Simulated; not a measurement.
# GaSi, PBE with spin-orbit coupling: a self-consistent calculation at fixed positions

Program: an electronic-structure code (development build), plane waves with its own PAW datasets. The cell is a known structure type with other elements put in, at an estimated volume. It was generated, and needn't be a real material.

## Input

Lengths are in Å, energies in eV and positions fractional. Keys for the starting density, mixing and convergence are left out.

```yaml
crystal:
  lattice:
    - [0.0, 2.741054, 2.741054]
    - [2.741054, 0.0, 2.741054]
    - [2.741054, 2.741054, 0.0]
  atoms:
    - { symbol: Ga, position: [0.0, 0.0, 0.0] }
    - { symbol: Si, position: [0.25, 0.25, 0.25] }
kpoints:
  mp_grid: { grid: [6, 6, 6], shift: [0.0, 0.0, 0.0] }
magnetization:
  noncollinear: true
  spin_orbit: true
scf:
  occupations: { method: fermi_dirac }
hamiltonian:
  pseudopotentials: { kind: paw_fr }
  xc: pbe
basis:
  ecutwfc: 420
```

## Result

- Free energy: -4418.2500 eV per cell, -2209.1250 eV per atom (its zero depends on the PAW datasets)
- Energy extrapolated to zero smearing: -4418.2318 eV per cell
- Valence electrons: 17
- k-points at the start of the run: 16
- Spin: spinor wavefunctions, with every site's spin moment under 0.01 μB

Electrons near each atom are the smooth valence density's integral over a sphere (radii in Å: Ga 1.40, Si 1.40). The spheres may overlap, only waves up to 11 Å⁻¹ are summed, and the values aren't ionic charges.

| Atom | Electrons |
|---|---|
| Ga 1 | 12.38 |
| Si 2 | 3.38 |

Long-wave Fourier components of the smooth valence density, as its integral over the cell times exp(-iG·r), in electrons:

| h k l | d, Å | Re | Im |
|---|---|---|---|
| 0 0 1 | 3.165 | 9.34 | -1.23 |
| 0 1 0 | 3.165 | 9.34 | -1.23 |
| 1 0 0 | 3.165 | 9.34 | -1.23 |
| 1 1 1 | 3.165 | 9.34 | 1.23 |
| 0 1 1 | 2.741 | 7.83 | 0.00 |
| 1 0 1 | 2.741 | 7.83 | 0.00 |
| 1 1 0 | 2.741 | 7.83 | 0.00 |
| 0 1 -1 | 1.938 | 6.73 | 0.00 |
| 1 0 -1 | 1.938 | 6.73 | 0.00 |
| 1 1 2 | 1.938 | 6.73 | 0.00 |
| 1 -1 0 | 1.938 | 6.73 | 0.00 |
| 1 2 1 | 1.938 | 6.73 | 0.00 |
| 2 1 1 | 1.938 | 6.73 | 0.00 |
| 0 1 2 | 1.653 | 5.82 | -0.19 |

This state isn't known to be the ground state.
